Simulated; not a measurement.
# ZrCo3Ru2, r2SCAN: a self-consistent calculation at fixed positions

Program: an electronic-structure code (development build), plane waves with its own PAW datasets. The cell is a known structure type with other elements put in, at an estimated volume. It was generated, and needn't be a real material.

## Input

Lengths are in Å, energies in eV and positions fractional. Keys for the starting density, mixing and convergence are left out.

```yaml
crystal:
  lattice:
    - [2.59333, 4.491778, 0.0]
    - [-2.59333, 4.491778, 0.0]
    - [0.0, 0.0, 3.245529]
  atoms:
    - { symbol: Zr, position: [0.0, 0.0, 0.0] }
    - { symbol: Co, position: [0.5, 0.5, 0.5] }
    - { symbol: Co, position: [0.5, 0.0, 0.5] }
    - { symbol: Co, position: [0.0, 0.5, 0.5] }
    - { symbol: Ru, position: [0.3333, 0.3334, 0.0] }
    - { symbol: Ru, position: [0.6666, 0.6667, 0.0] }
kpoints:
  mp_grid: { grid: [4, 4, 6], shift: [0.0, 0.0, 0.0] }
magnetization:
  spin_polarized: false
scf:
  occupations: { method: gaussian, width: 0.0184 }
  lower_state_search: "off"
hamiltonian:
  pseudopotentials: { kind: paw }
  xc: r2scan
basis:
  ecutwfc: 500
```

## Result

- Free energy: -31365.5969 eV per cell, -5227.5995 eV per atom (its zero depends on the PAW datasets)
- Energy extrapolated to zero smearing: -31365.5953 eV per cell
- Valence electrons: 95
- k-points at the start of the run: 28
- Spin: not polarised

Electrons near each atom are the smooth valence density's integral over a sphere (radii in Å: Zr 1.40, Co 1.39, Ru 1.40). The spheres may overlap, only waves up to 11 Å⁻¹ are summed, and the values aren't ionic charges.

| Atom | Electrons |
|---|---|
| Zr 1 | 10.02 |
| Co 2 | 17.99 |
| Co 3 | 17.98 |
| Co 4 | 17.98 |
| Ru 5 | 16.18 |
| Ru 6 | 16.18 |

Long-wave Fourier components of the smooth valence density, as its integral over the cell times exp(-iG·r), in electrons:

| h k l | d, Å | Re | Im |
|---|---|---|---|
| 0 1 0 | 4.492 | -18.9 | 0.00 |
| 1 0 0 | 4.492 | -18.9 | 0.00 |
| 1 1 0 | 4.492 | -18.9 | 0.00 |
| 0 0 1 | 3.245 | -12.3 | 0.00 |
| 0 1 1 | 2.631 | 8.18 | 0.00 |
| 0 1 -1 | 2.631 | 8.18 | 0.00 |
| 1 0 1 | 2.631 | 8.18 | 0.00 |
| 1 0 -1 | 2.631 | 8.18 | 0.00 |
| 1 1 1 | 2.631 | 8.19 | 0.00 |
| 1 1 -1 | 2.631 | 8.19 | 0.00 |
| 1 -1 0 | 2.593 | 9.86 | 0.01 |
| 1 2 0 | 2.593 | 9.86 | -0.01 |
| 2 1 0 | 2.593 | 9.86 | 0.01 |
| 0 2 0 | 2.246 | 28.6 | 0.00 |

This state isn't known to be the ground state.
